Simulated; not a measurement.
# F2CH2, PBE: a self-consistent calculation at fixed positions

Program: an electronic-structure code (development build), plane waves with its own PAW datasets. The cell is a known structure type with other elements put in, at an estimated volume. It was generated, and needn't be a real material.

## Input

Lengths are in Å, energies in eV and positions fractional. Keys for the starting density, mixing and convergence are left out.

```yaml
crystal:
  lattice:
    - [-2.633891, 0.0, 1.709573]
    - [2.633891, 0.0, 1.709573]
    - [0.0, 4.708934, 1.709573]
  atoms:
    - { symbol: F, position: [0.10695, 0.10695, 0.272] }
    - { symbol: F, position: [0.37895, 0.37895, 0.728] }
    - { symbol: C, position: [0.99625, 0.99625, 0.0] }
    - { symbol: H, position: [0.76067, 0.98633, 0.0] }
    - { symbol: H, position: [0.98633, 0.76067, 0.0] }
kpoints:
  mp_grid: { grid: [7, 7, 4], shift: [0.0, 0.0, 0.5] }
magnetization:
  spin_polarized: false
scf:
  occupations: { method: fermi_dirac }
  lower_state_search: "off"
hamiltonian:
  pseudopotentials: { kind: paw }
  xc: pbe
basis:
  ecutwfc: 420
```

## Result

- Free energy: -1888.0087 eV per cell, -377.6017 eV per atom (its zero depends on the PAW datasets)
- Energy extrapolated to zero smearing: -1888.0087 eV per cell
- Valence electrons: 20
- k-points at the start of the run: 56
- Spin: not polarised

Electrons near each atom are the smooth valence density's integral over a sphere (radii in Å: F 0.96, C 1.06, H 0.66). The spheres may overlap, only waves up to 11 Å⁻¹ are summed, and the values aren't ionic charges.

| Atom | Electrons |
|---|---|
| F 1 | 6.66 |
| F 2 | 6.66 |
| C 3 | 5.08 |
| H 4 | 1.52 |
| H 5 | 1.52 |

Long-wave Fourier components of the smooth valence density, as its integral over the cell times exp(-iG·r), in electrons:

| h k l | d, Å | Re | Im |
|---|---|---|---|
| 0 0 1 | 4.709 | 2.88 | 0.00 |
| 0 1 0 | 2.744 | 3.01 | -5.85 |
| 0 1 1 | 2.744 | 3.01 | -5.86 |
| 1 0 0 | 2.744 | 3.01 | -5.85 |
| 1 0 1 | 2.744 | 3.01 | -5.86 |
| 1 -1 0 | 2.634 | 12.0 | 0.00 |
| 0 0 2 | 2.354 | -5.98 | 0.00 |
| 1 -1 1 | 2.299 | 0.58 | 0.00 |
| 1 -1 -1 | 2.299 | 0.58 | 0.00 |
| 0 1 2 | 2.117 | 1.71 | 7.78 |
| 0 1 -1 | 2.117 | 1.71 | 7.78 |
| 1 0 2 | 2.117 | 1.71 | 7.78 |
| 1 0 -1 | 2.117 | 1.71 | 7.78 |
| 1 -1 2 | 1.755 | -5.32 | 0.00 |

This state isn't known to be the ground state.
